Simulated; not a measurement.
# Sr2Ag2As2, a composed functional: a self-consistent calculation at fixed positions

Program: an electronic-structure code (development build), plane waves with its own PAW datasets. The cell is strained, with displaced atoms. It was generated, and needn't be a real material.

## Input

Lengths are in Å, energies in eV and positions fractional. Keys for the starting density, mixing and convergence are left out.

```yaml
crystal:
  lattice:
    - [4.451842, 0.074091, 0.084515]
    - [-2.161756, 3.889036, -0.102644]
    - [0.154716, -0.127647, 8.479667]
  atoms:
    - { symbol: Sr, position: [0.987602, 0.972103, 0.005858] }
    - { symbol: Sr, position: [0.001634, 0.991402, 0.500357] }
    - { symbol: Ag, position: [0.360735, 0.674994, 0.740898] }
    - { symbol: Ag, position: [0.698212, 0.365737, 0.242474] }
    - { symbol: As, position: [0.360783, 0.701637, 0.264608] }
    - { symbol: As, position: [0.664164, 0.310564, 0.755295] }
kpoints:
  mp_grid: { grid: [3, 3, 1], shift: [0, 0, 0] }
magnetization:
  spin_polarized: false
scf:
  occupations: { method: fermi_dirac, width: 0.1258 }
hamiltonian:
  pseudopotentials: { kind: paw }
  xc:
    exchange: hjs_pbesol
    correlation: pbesol
    exx: { coeff: 0.175, omega: 0.21 }
basis:
  ecutwfc: 420
```

## Result

The hybrid ran on the mesh above. Its free energy and density were then corrected to a 5×5×2 mesh, by adding the change that a PBEsol run showed between the two meshes.

- Free energy: -31732.9899 eV per cell, -5288.8316 eV per atom (its zero depends on the PAW datasets)
- Valence electrons: 88
- k-points at the start of the run: 5
- Spin: not polarised

Electrons near each atom are the smooth valence density's integral over a sphere (radii in Å: Sr 1.40, Ag 1.40, As 1.40). The spheres may overlap, only waves up to 11 Å⁻¹ are summed, and the values aren't ionic charges.

| Atom | Electrons |
|---|---|
| Sr 1 | 8.00 |
| Sr 2 | 8.02 |
| Ag 3 | 18.21 |
| Ag 4 | 18.21 |
| As 5 | 14.16 |
| As 6 | 14.16 |

Long-wave Fourier components of the smooth valence density, as the integral over the cell of the density times exp(-iG·r), in electrons:

| h k l | d, Å | Re | Im |
|---|---|---|---|
| 0 0 1 | 8.472 | -1.02 | -0.25 |
| 0 0 2 | 4.236 | -41.7 | -0.68 |
| 1 0 0 | 3.927 | -15.8 | 4.16 |
| 0 1 0 | 3.923 | -12.5 | 3.83 |
| 1 -1 0 | 3.814 | -14.6 | 0.33 |
| 0 1 -1 | 3.603 | 1.91 | -3.88 |
| 1 0 1 | 3.587 | 6.72 | -0.44 |
| 1 -1 1 | 3.542 | -6.54 | -2.17 |
| 1 0 -1 | 3.539 | -5.19 | 6.14 |
| 0 1 1 | 3.518 | -1.91 | 0.06 |
| 1 -1 -1 | 3.417 | 7.02 | -3.11 |
| 0 1 -2 | 2.924 | 29.9 | -1.15 |
| 1 0 2 | 2.906 | 32.7 | -3.51 |
| 1 -1 2 | 2.904 | 30.2 | -2.24 |

This state isn't known to be the ground state.
